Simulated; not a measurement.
# Ba3Cd2Sb4, a composed functional: a self-consistent calculation at fixed positions

Program: an electronic-structure code (development build), plane waves with its own PAW datasets. The cell is strained, with displaced atoms. It was generated, and needn't be a real material.

## Input

Lengths are in Å, energies in eV and positions fractional. Keys for the starting density, mixing and convergence are left out.

```yaml
crystal:
  lattice:
    - [-0.102723, 4.552952, -0.058391]
    - [9.450675, -2.46467, 0.293415]
    - [2.851123, 0.024027, -7.225098]
  atoms:
    - { symbol: Ba, position: [0.119766, 0.262608, 0.44018] }
    - { symbol: Ba, position: [0.892107, 0.722203, 0.566767] }
    - { symbol: Ba, position: [0.048149, 0.014519, 0.981981] }
    - { symbol: Cd, position: [0.326698, 0.661948, 0.004305] }
    - { symbol: Cd, position: [0.637607, 0.322246, 0.040101] }
    - { symbol: Sb, position: [0.217701, 0.441002, 0.795596] }
    - { symbol: Sb, position: [0.805361, 0.594013, 0.211329] }
    - { symbol: Sb, position: [0.508002, 0.019995, 0.649006] }
    - { symbol: Sb, position: [0.504944, 0.001693, 0.298222] }
kpoints:
  mp_grid: { grid: [3, 1, 2], shift: [0, 0, 0] }
magnetization:
  spin_polarized: false
scf:
  occupations: { method: fermi_dirac, width: 0.1125 }
hamiltonian:
  pseudopotentials: { kind: paw }
  xc: { preset: r2scan0, exx: 0.172 }
basis:
  ecutwfc: 500
```

## Result

The hybrid ran on the mesh above. Its free energy and density were then corrected to a 4×2×3 mesh, by adding the change that an r2SCAN run showed between the two meshes.

- Free energy: -60433.6086 eV per cell, -6714.8454 eV per atom (its zero depends on the PAW datasets)
- Valence electrons: 130
- k-points at the start of the run: 4
- Spin: not polarised

Electrons near each atom are the smooth valence density's integral over a sphere (radii in Å: Ba 1.40, Cd 1.40, Sb 1.40). The spheres may overlap, only waves up to 11 Å⁻¹ are summed, and the values aren't ionic charges.

| Atom | Electrons |
|---|---|
| Ba 1 | 7.37 |
| Ba 2 | 7.34 |
| Ba 3 | 7.37 |
| Cd 4 | 18.73 |
| Cd 5 | 18.66 |
| Sb 6 | 13.17 |
| Sb 7 | 13.22 |
| Sb 8 | 13.25 |
| Sb 9 | 13.21 |

Long-wave Fourier components of the smooth valence density, as its integral over the cell times exp(-iG·r), in electrons:

| h k l | d, Å | Re | Im |
|---|---|---|---|
| 0 1 0 | 8.832 | -8.79 | -0.96 |
| 0 0 1 | 7.301 | 24.6 | -6.04 |
| 0 1 1 | 6.901 | -22.4 | 0.17 |
| 0 1 -1 | 4.870 | -28.5 | 1.04 |
| 0 2 1 | 4.524 | -19.8 | 4.44 |
| 1 -1 0 | 4.457 | -21.1 | -3.23 |
| 0 2 0 | 4.416 | 12.8 | -9.83 |
| 1 0 0 | 4.355 | -20.7 | -3.57 |
| 1 0 1 | 3.928 | 12.0 | -0.86 |
| 1 -1 -1 | 3.917 | 16.0 | -3.12 |
| 0 1 2 | 3.872 | -1.31 | -1.62 |
| 1 -1 1 | 3.701 | -22.4 | 2.70 |
| 1 -2 0 | 3.687 | -6.90 | -3.02 |
| 0 0 2 | 3.650 | 9.45 | -10.7 |

This state isn't known to be the ground state.
